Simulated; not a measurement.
# Zn2C2O6, r2SCAN: a self-consistent calculation at fixed positions

Program: an electronic-structure code (development build), plane waves with its own PAW datasets. The cell is a slab in vacuum. It was generated, and needn't be a real material.

## Input

Lengths are in Å, energies in eV and positions fractional. Keys for the starting density, mixing and convergence are left out.

```yaml
crystal:
  lattice:
    - [5.720988, 0.0, 0.0]
    - [-0.116035, 4.53844, 0.0]
    - [0.0, 0.0, 12.222771]
  atoms:
    - { symbol: Zn, position: [0.71485, 0.581719, 0.245661] }
    - { symbol: Zn, position: [0.209939, 0.11116, 0.256772] }
    - { symbol: C, position: [0.62395, 0.059221, 0.114647] }
    - { symbol: C, position: [0.120759, 0.581802, 0.11724] }
    - { symbol: O, position: [0.629764, 0.352463, 0.105995] }
    - { symbol: O, position: [0.532641, 0.943004, 0.189435] }
    - { symbol: O, position: [0.712337, 0.932045, 0.029488] }
    - { symbol: O, position: [0.124159, 0.285622, 0.112427] }
    - { symbol: O, position: [0.209312, 0.692745, 0.038347] }
    - { symbol: O, position: [0.033249, 0.721296, 0.193884] }
kpoints:
  mp_grid: { grid: [3, 4, 1], shift: [0.5, 0.5, 0.0] }
magnetization:
  spin_polarized: false
scf:
  occupations: { method: fermi_dirac }
  lower_state_search: "off"
hamiltonian:
  pseudopotentials: { kind: paw }
  xc: r2scan
basis:
  ecutwfc: 500
```

## Result

- Free energy: -10556.7859 eV per cell, -1055.6786 eV per atom (its zero depends on the PAW datasets)
- Energy extrapolated to zero smearing: -10556.6877 eV per cell
- Valence electrons: 68
- k-points at the start of the run: 6
- Spin: not polarised

Electrons near each atom are the smooth valence density's integral over a sphere (radii in Å: Zn 1.40, C 1.06, O 0.95). The spheres may overlap, only waves up to 11 Å⁻¹ are summed, and the values aren't ionic charges.

| Atom | Electrons |
|---|---|
| Zn 1 | 11.15 |
| Zn 2 | 11.04 |
| C 3 | 6.25 |
| C 4 | 6.32 |
| O 5 | 5.82 |
| O 6 | 6.17 |
| O 7 | 5.78 |
| O 8 | 5.82 |
| O 9 | 5.98 |
| O 10 | 6.06 |

Long-wave Fourier components of the smooth valence density, as its integral over the cell times exp(-iG·r), in electrons:

| h k l | d, Å | Re | Im |
|---|---|---|---|
| 0 0 1 | 12.223 | 30.8 | -49.0 |
| 0 0 2 | 6.111 | -16.3 | -29.4 |
| 1 0 0 | 5.719 | 0.62 | 0.22 |
| 1 0 1 | 5.180 | -0.52 | 0.33 |
| 1 0 -1 | 5.180 | 0.09 | 1.81 |
| 0 1 0 | 4.538 | 1.72 | 3.63 |
| 0 1 1 | 4.255 | 1.54 | 2.38 |
| 0 1 -1 | 4.255 | -0.27 | 3.25 |
| 1 0 2 | 4.176 | 0.17 | 0.73 |
| 1 0 -2 | 4.176 | -1.73 | 0.47 |
| 0 0 3 | 4.074 | -8.39 | 4.40 |
| 0 1 2 | 3.644 | -0.14 | 2.19 |
| 0 1 -2 | 3.644 | 0.50 | -0.65 |
| 1 -1 0 | 3.600 | 0.86 | -7.78 |

This state isn't known to be the ground state.
